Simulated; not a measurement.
# CNa3, PBE: a self-consistent calculation at fixed positions

Program: an electronic-structure code (development build), plane waves with its own PAW datasets. The cell is a known structure type with other elements put in, at an estimated volume. It was generated, and needn't be a real material.

## Input

Lengths are in Å, energies in eV and positions fractional. Keys for the starting density, mixing and convergence are left out.

```yaml
crystal:
  lattice:
    - [4.75633, 0.0, 0.0]
    - [0.0, 4.75633, 0.0]
    - [0.0, 0.0, 4.75633]
  atoms:
    - { symbol: C, position: [0.0, 0.0, 0.0] }
    - { symbol: Na, position: [0.5, 0.0, 0.0] }
    - { symbol: Na, position: [0.0, 0.5, 0.0] }
    - { symbol: Na, position: [0.0, 0.0, 0.5] }
kpoints:
  mp_grid: { grid: [4, 4, 4], shift: [0.0, 0.0, 0.0] }
magnetization:
  spin_polarized: false
scf:
  occupations: { method: gaussian, width: 0.0633 }
  lower_state_search: "off"
hamiltonian:
  pseudopotentials: { kind: paw }
  xc: pbe
basis:
  ecutwfc: 420
```

## Result

- Free energy: -4706.2261 eV per cell, -1176.5565 eV per atom (its zero depends on the PAW datasets)
- Energy extrapolated to zero smearing: -4706.2183 eV per cell
- Valence electrons: 31
- k-points at the start of the run: 10
- Spin: not polarised

Electrons near each atom are the smooth valence density's integral over a sphere (radii in Å: C 1.06, Na 1.40). The spheres may overlap, only waves up to 11 Å⁻¹ are summed, and the values aren't ionic charges.

| Atom | Electrons |
|---|---|
| C 1 | 3.35 |
| Na 2 | 8.42 |
| Na 3 | 8.42 |
| Na 4 | 8.42 |

Long-wave Fourier components of the smooth valence density, as its integral over the cell times exp(-iG·r), in electrons:

| h k l | d, Å | Re | Im |
|---|---|---|---|
| 0 0 1 | 4.756 | 11.3 | 0.00 |
| 0 1 0 | 4.756 | 11.3 | 0.00 |
| 1 0 0 | 4.756 | 11.3 | 0.00 |
| 0 1 1 | 3.363 | -4.20 | 0.00 |
| 0 1 -1 | 3.363 | -4.20 | 0.00 |
| 1 0 1 | 3.363 | -4.20 | 0.00 |
| 1 0 -1 | 3.363 | -4.20 | 0.00 |
| 1 1 0 | 3.363 | -4.20 | 0.00 |
| 1 -1 0 | 3.363 | -4.20 | 0.00 |
| 1 1 1 | 2.746 | -17.2 | 0.00 |
| 1 1 -1 | 2.746 | -17.2 | 0.00 |
| 1 -1 1 | 2.746 | -17.2 | 0.00 |
| 1 -1 -1 | 2.746 | -17.2 | 0.00 |
| 0 0 2 | 2.378 | 19.4 | 0.00 |

This state isn't known to be the ground state.
